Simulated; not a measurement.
# LiS3, a composed functional: a self-consistent calculation at fixed positions

Program: an electronic-structure code (development build), plane waves with its own PAW datasets. The system is an isolated atom, molecule or cluster in a periodic box.

## Input

Lengths are in Å, energies in eV and positions fractional. Keys for the starting density, mixing and convergence are left out.

```yaml
crystal:
  lattice:
    - [10.466499, 0.0, 0.0]
    - [0.0, 10.562307, 0.0]
    - [0.0, 0.0, 10.276411]
  atoms:
    - { symbol: Li, position: [0.578519175, 0.559347924, 0.446716785], spin: 1.0 }
    - { symbol: S, position: [0.608040271, 0.360706738, 0.468299689], spin: 0.0 }
    - { symbol: S, position: [0.582250823, 0.639293262, 0.628113521], spin: 0.0 }
    - { symbol: S, position: [0.391959729, 0.573767515, 0.371886479], spin: 0.0 }
kpoints:
  mp_grid: { grid: [1, 1, 1], shift: [0, 0, 0] }
magnetization:
  spin_polarized: true
scf:
  occupations: { method: fermi_dirac }
hamiltonian:
  pseudopotentials: { kind: paw }
  xc: { exchange: pbe, correlation: pbe, exx: { coeff: 0.406 } }
basis:
  ecutwfc: 420
```

## Result

- Free energy: -2908.6948 eV per cell, -727.1737 eV per atom (its zero depends on the PAW datasets)
- Energy extrapolated to zero smearing: -2908.6948 eV per cell
- Valence electrons: 21
- k-points at the start of the run: 1
- Spin: collinear
- Total spin moment of the cell: about -1.0 μB

Electrons near each atom are the smooth valence density's integral over a sphere (radii in Å: Li 1.40, S 1.32). The spheres may overlap, only waves up to 11 Å⁻¹ are summed, and the values aren't ionic charges. The spin moments are the program's own, from other spheres that don't overlap.

| Atom | Electrons | Spin moment, μB |
|---|---|---|
| Li 1 | 3.75 | 0.00 |
| S 2 | 4.79 | 0.92 |
| S 3 | 4.92 | -0.65 |
| S 4 | 4.91 | -0.68 |

Long-wave Fourier components of the smooth valence density, as its integral over the cell times exp(-iG·r), in electrons:

| h k l | d, Å | Re | Im |
|---|---|---|---|
| 0 1 0 | 10.562 | -14.8 | 3.73 |
| 1 0 0 | 10.466 | -16.0 | 3.88 |
| 0 0 1 | 10.276 | -15.8 | -1.89 |
| 1 1 0 | 7.435 | 12.9 | -4.99 |
| 1 -1 0 | 7.435 | 9.80 | 1.29 |
| 0 1 1 | 7.365 | 9.37 | 0.91 |
| 0 1 -1 | 7.365 | 12.9 | -3.90 |
| 1 0 1 | 7.333 | 8.80 | -2.62 |
| 1 0 -1 | 7.333 | 15.3 | -4.91 |
| 1 1 1 | 6.024 | -6.19 | -0.85 |
| 1 1 -1 | 6.024 | -13.9 | 7.74 |
| 1 -1 1 | 6.024 | -6.05 | 1.67 |
| 1 -1 -1 | 6.024 | -7.89 | -0.33 |
| 0 2 0 | 5.281 | 3.01 | -5.69 |

This state isn't known to be the ground state.
